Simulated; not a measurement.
# BaSnAg2Se4, a composed functional: a self-consistent calculation at fixed positions

Program: an electronic-structure code (development build), plane waves with its own PAW datasets. The cell is a known structure type with other elements put in, at an estimated volume, with no exact symmetry. It was generated, and needn't be a real material.

## Input

Lengths are in Å, energies in eV and positions fractional. Keys for the starting density, mixing and convergence are left out.

```yaml
crystal:
  lattice:
    - [-3.61014423, 4.29634306, 3.58924433]
    - [3.81119022, -4.19245984, 3.67527228]
    - [3.58887854, 4.17378849, -3.46621761]
  atoms:
    - { symbol: Ba, position: [0.048538, 0.039881, 0.003749] }
    - { symbol: Sn, position: [0.443563, 0.011692, 0.548656] }
    - { symbol: Ag, position: [0.26819, 0.530472, 0.744335] }
    - { symbol: Ag, position: [0.775516, 0.533461, 0.2854] }
    - { symbol: Se, position: [0.518189, 0.351598, 0.51638] }
    - { symbol: Se, position: [0.880696, 0.990469, 0.504585] }
    - { symbol: Se, position: [0.571812, 0.987514, 0.835433] }
    - { symbol: Se, position: [0.139263, 0.618059, 0.173109] }
kpoints:
  mp_grid: { grid: [3, 4, 3], shift: [0.0, 0.0, 0.0] }
magnetization:
  spin_polarized: false
scf:
  occupations: { method: fermi_dirac }
  lower_state_search: "off"
hamiltonian:
  pseudopotentials: { kind: paw }
  xc:
    exchange: { pbe: { weight: 1.0, kappa: 0.748, mu: 0.2471 } }
    correlation: lda
total_charge: 2
basis:
  ecutwfc: 420
```

## Result

- Free energy: -49566.6582 eV per cell, -6195.8323 eV per atom (its zero depends on the PAW datasets)
- Energy extrapolated to zero smearing: -49566.5742 eV per cell
- Valence electrons: 124
- k-points at the start of the run: 19
- Spin: not polarised

Electrons near each atom are the smooth valence density's integral over a sphere (radii in Å: Ba 1.40, Sn 1.40, Ag 1.40, Se 1.40). The spheres may overlap, only waves up to 11 Å⁻¹ are summed, and the values aren't ionic charges.

| Atom | Electrons |
|---|---|
| Ba 1 | 7.30 |
| Sn 2 | 12.93 |
| Ag 3 | 17.79 |
| Ag 4 | 17.91 |
| Se 5 | 15.16 |
| Se 6 | 14.83 |
| Se 7 | 15.55 |
| Se 8 | 14.98 |

Long-wave Fourier components of the smooth valence density, as its integral over the cell times exp(-iG·r), in electrons:

| h k l | d, Å | Re | Im |
|---|---|---|---|
| 1 0 0 | 5.590 | -10.8 | 0.40 |
| 1 -1 0 | 5.586 | -12.2 | 0.64 |
| 0 0 1 | 5.551 | -22.7 | 5.13 |
| 0 1 -1 | 5.431 | -12.5 | -9.86 |
| 0 1 0 | 5.328 | -5.23 | 4.23 |
| 1 0 -1 | 5.038 | -0.90 | 13.2 |
| 1 -1 1 | 4.234 | -46.0 | 11.5 |
| 1 -1 -1 | 3.696 | 16.2 | 14.7 |
| 1 1 -1 | 3.627 | 11.2 | -4.74 |
| 1 0 1 | 3.342 | 27.1 | -34.3 |
| 1 -2 1 | 3.288 | 23.1 | -19.7 |
| 2 -1 0 | 3.281 | 33.9 | 24.9 |
| 0 1 -2 | 3.203 | 36.9 | -27.3 |
| 0 1 1 | 3.140 | 3.44 | 29.9 |

This state isn't known to be the ground state.
